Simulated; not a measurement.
# P8Pa6, a composed functional: a self-consistent calculation at fixed positions

Program: an electronic-structure code (development build), plane waves with its own PAW datasets. The cell is disordered. It was generated, and needn't be a real material.

## Input

Lengths are in Å, energies in eV and positions fractional. Keys for the starting density, mixing and convergence are left out.

```yaml
crystal:
  lattice:
    - [6.015474, -0.109671, 0.846596]
    - [0.416889, 6.735837, 0.357766]
    - [0.39383, -1.021313, 7.236192]
  atoms:
    - { symbol: P, position: [0.577306, 0.321042, 0.279853] }
    - { symbol: P, position: [0.272615, 0.729078, 0.526015] }
    - { symbol: P, position: [0.918964, 0.687146, 0.839964] }
    - { symbol: P, position: [0.370713, 0.317059, 0.915799] }
    - { symbol: P, position: [0.227248, 0.423034, 0.412657] }
    - { symbol: P, position: [0.732755, 0.798052, 0.630385] }
    - { symbol: P, position: [0.259157, 0.796687, 0.829994] }
    - { symbol: P, position: [0.490411, 0.9715, 0.352216] }
    - { symbol: Pa, position: [0.17331, 0.129988, 0.65434] }
    - { symbol: Pa, position: [0.978869, 0.477227, 0.141029] }
    - { symbol: Pa, position: [0.716119, 0.063939, 0.958409] }
    - { symbol: Pa, position: [0.952358, 0.949144, 0.307227] }
    - { symbol: Pa, position: [0.707046, 0.389382, 0.62087] }
    - { symbol: Pa, position: [0.481778, 0.657023, 0.09297] }
kpoints:
  mp_grid: { grid: [3, 3, 3], shift: [0.0, 0.5, 0.5] }
magnetization:
  spin_polarized: false
scf:
  occupations: { method: gaussian, width: 0.0191 }
  lower_state_search: "off"
hamiltonian:
  pseudopotentials: { kind: paw }
  xc: { exchange: { pbe: 0.33, rpbe: 0.67 }, correlation: lda }
basis:
  ecutwfc: 420
```

## Result

- Free energy: -88791.4169 eV per cell, -6342.2441 eV per atom (its zero depends on the PAW datasets)
- Energy extrapolated to zero smearing: -88791.4147 eV per cell
- Valence electrons: 118
- k-points at the start of the run: 14
- Spin: not polarised

Electrons near each atom are the smooth valence density's integral over a sphere (radii in Å: P 1.39, Pa 1.40). The spheres may overlap, only waves up to 11 Å⁻¹ are summed, and the values aren't ionic charges.

| Atom | Electrons |
|---|---|
| P 1 | 5.05 |
| P 2 | 4.94 |
| P 3 | 5.06 |
| P 4 | 4.99 |
| P 5 | 4.99 |
| P 6 | 4.77 |
| P 7 | 4.92 |
| P 8 | 4.86 |
| Pa 9 | 9.96 |
| Pa 10 | 9.91 |
| Pa 11 | 9.93 |
| Pa 12 | 9.83 |
| Pa 13 | 9.82 |
| Pa 14 | 9.93 |

Long-wave Fourier components of the smooth valence density, as the integral over the cell of the density times exp(-iG·r), in electrons:

| h k l | d, Å | Re | Im |
|---|---|---|---|
| 0 0 1 | 7.147 | 2.53 | -1.82 |
| 0 1 0 | 6.719 | -0.21 | -0.84 |
| 1 0 0 | 5.947 | 1.95 | 6.44 |
| 0 1 -1 | 5.146 | -9.61 | 1.05 |
| 1 0 1 | 5.096 | -3.06 | 4.37 |
| 0 1 1 | 4.678 | 1.00 | 8.74 |
| 1 1 0 | 4.612 | 6.38 | 0.26 |
| 1 -1 0 | 4.310 | 1.31 | 1.53 |
| 1 0 -1 | 4.181 | -5.65 | 7.12 |
| 1 -1 1 | 4.079 | 2.33 | 13.3 |
| 1 1 1 | 4.042 | 2.75 | 6.01 |
| 1 1 -1 | 3.727 | -8.42 | 7.35 |
| 0 0 2 | 3.574 | -0.77 | -7.76 |
| 1 -1 -1 | 3.396 | -13.4 | 6.76 |

This state isn't known to be the ground state.
